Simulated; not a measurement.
# MgBr2O2H4, PBE: a self-consistent calculation at fixed positions

Program: an electronic-structure code (development build), plane waves with its own PAW datasets. The cell is a known structure type with other elements put in, at an estimated volume. It was generated, and needn't be a real material.

## Input

Lengths are in Å, energies in eV and positions fractional. Keys for the starting density, mixing and convergence are left out.

```yaml
crystal:
  lattice:
    - [3.773429, 4.355453, 0.0]
    - [3.773429, -4.355453, 0.0]
    - [0.553362, 0.0, -3.667601]
  atoms:
    - { symbol: Mg, position: [0.0, 0.0, 0.0] }
    - { symbol: Br, position: [0.23723, 0.23723, 0.4412] }
    - { symbol: Br, position: [0.76277, 0.76277, 0.5588] }
    - { symbol: O, position: [0.2342, 0.7658, 0.0] }
    - { symbol: O, position: [0.7658, 0.2342, 0.0] }
    - { symbol: H, position: [0.40955, 0.80195, 0.977] }
    - { symbol: H, position: [0.19805, 0.59045, 0.023] }
    - { symbol: H, position: [0.59045, 0.19805, 0.023] }
    - { symbol: H, position: [0.80195, 0.40955, 0.977] }
kpoints:
  mp_grid: { grid: [3, 3, 5], shift: [0.5, 0.5, 0.0] }
magnetization:
  spin_polarized: false
scf:
  occupations: { method: fermi_dirac }
  lower_state_search: "off"
hamiltonian:
  pseudopotentials: { kind: paw }
  xc: pbe
basis:
  ecutwfc: 420
```

## Result

- Free energy: -8693.9555 eV per cell, -965.9951 eV per atom (its zero depends on the PAW datasets)
- Energy extrapolated to zero smearing: -8693.9555 eV per cell
- Valence electrons: 40
- k-points at the start of the run: 16
- Spin: not polarised

Electrons near each atom are the smooth valence density's integral over a sphere (radii in Å: Mg 1.40, Br 1.40, O 0.95, H 0.66). The spheres may overlap, only waves up to 11 Å⁻¹ are summed, and the values aren't ionic charges.

| Atom | Electrons |
|---|---|
| Mg 1 | 9.35 |
| Br 2 | 6.19 |
| Br 3 | 6.19 |
| O 4 | 5.98 |
| O 5 | 5.98 |
| H 6 | 0.97 |
| H 7 | 0.97 |
| H 8 | 0.97 |
| H 9 | 0.97 |

Long-wave Fourier components of the smooth valence density, as the integral over the cell of the density times exp(-iG·r), in electrons:

| h k l | d, Å | Re | Im |
|---|---|---|---|
| 0 1 0 | 5.667 | 9.91 | 0.00 |
| 1 0 0 | 5.667 | 9.91 | 0.00 |
| 1 -1 0 | 4.356 | 4.93 | 0.00 |
| 1 1 0 | 3.731 | 10.6 | 0.00 |
| 0 0 1 | 3.668 | 12.3 | 0.00 |
| 0 1 1 | 3.252 | 4.70 | 0.00 |
| 1 0 1 | 3.252 | 4.70 | 0.00 |
| 0 1 -1 | 2.931 | 9.04 | 0.00 |
| 1 0 -1 | 2.931 | 9.04 | 0.00 |
| 1 1 1 | 2.836 | 20.8 | 0.00 |
| 0 2 0 | 2.834 | -7.22 | 0.00 |
| 2 0 0 | 2.834 | -7.22 | 0.00 |
| 1 -1 1 | 2.805 | -7.61 | 0.00 |
| 1 -1 -1 | 2.805 | -7.61 | 0.00 |

This state isn't known to be the ground state.
